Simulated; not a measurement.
# Se4B2Zn, PBE with spin-orbit coupling: a self-consistent calculation at fixed positions

Program: an electronic-structure code (development build), plane waves with its own PAW datasets. The cell is a known structure type with other elements put in, at an estimated volume. It was generated, and needn't be a real material.

## Input

Lengths are in Å, energies in eV and positions fractional. Keys for the starting density, mixing and convergence are left out.

```yaml
crystal:
  lattice:
    - [0.0, 5.310758, 0.0]
    - [5.310758, 0.0, 0.0]
    - [2.655379, 2.655379, -5.309828]
  atoms:
    - { symbol: Se, position: [0.35, 0.39, 0.74] }
    - { symbol: Se, position: [0.61, 0.09, 0.26] }
    - { symbol: Se, position: [0.91, 0.87, 0.74] }
    - { symbol: Se, position: [0.13, 0.65, 0.26] }
    - { symbol: B, position: [0.75, 0.25, 0.5] }
    - { symbol: Zn, position: [0.0, 0.0, 0.0] }
    - { symbol: B, position: [0.5, 0.5, 0.0] }
kpoints:
  mp_grid: { grid: [4, 4, 4], shift: [0.0, 0.0, 0.5] }
magnetization:
  noncollinear: true
  spin_orbit: true
scf:
  occupations: { method: fermi_dirac }
hamiltonian:
  pseudopotentials: { kind: paw_fr }
  xc: pbe
basis:
  ecutwfc: 420
```

## Result

- Free energy: -25506.1022 eV per cell, -3643.7289 eV per atom (its zero depends on the PAW datasets)
- Energy extrapolated to zero smearing: -25506.1019 eV per cell
- Valence electrons: 82
- k-points at the start of the run: 12
- Spin: spinor wavefunctions, with every site's spin moment under 0.01 μB

Electrons near each atom are the smooth valence density's integral over a sphere (radii in Å: Se 1.40, B 1.15, Zn 1.40). The spheres may overlap, only waves up to 11 Å⁻¹ are summed, and the values aren't ionic charges.

| Atom | Electrons |
|---|---|
| Se 1 | 14.97 |
| Se 2 | 14.97 |
| Se 3 | 14.97 |
| Se 4 | 14.97 |
| B 5 | 2.19 |
| Zn 6 | 11.92 |
| B 7 | 2.20 |

Long-wave Fourier components of the smooth valence density, as its integral over the cell times exp(-iG·r), in electrons:

| h k l | d, Å | Re | Im |
|---|---|---|---|
| 0 0 1 | 5.310 | 6.95 | 0.00 |
| 0 1 0 | 4.750 | 10.4 | 2.88 |
| 0 1 1 | 4.750 | 10.4 | -2.88 |
| 1 0 0 | 4.750 | 10.4 | -2.88 |
| 1 0 1 | 4.750 | 10.4 | 2.88 |
| 1 1 1 | 3.755 | 8.69 | 0.00 |
| 1 -1 0 | 3.755 | 8.69 | 0.00 |
| 1 1 0 | 3.066 | 11.2 | 43.1 |
| 1 1 2 | 3.066 | 11.2 | -43.1 |
| 1 -1 1 | 3.066 | 11.2 | 43.1 |
| 1 -1 -1 | 3.066 | 11.2 | -43.1 |
| 0 1 2 | 2.946 | 5.18 | -4.43 |
| 0 1 -1 | 2.946 | 5.18 | 4.43 |
| 1 0 2 | 2.946 | 5.18 | 4.43 |

This state isn't known to be the ground state.
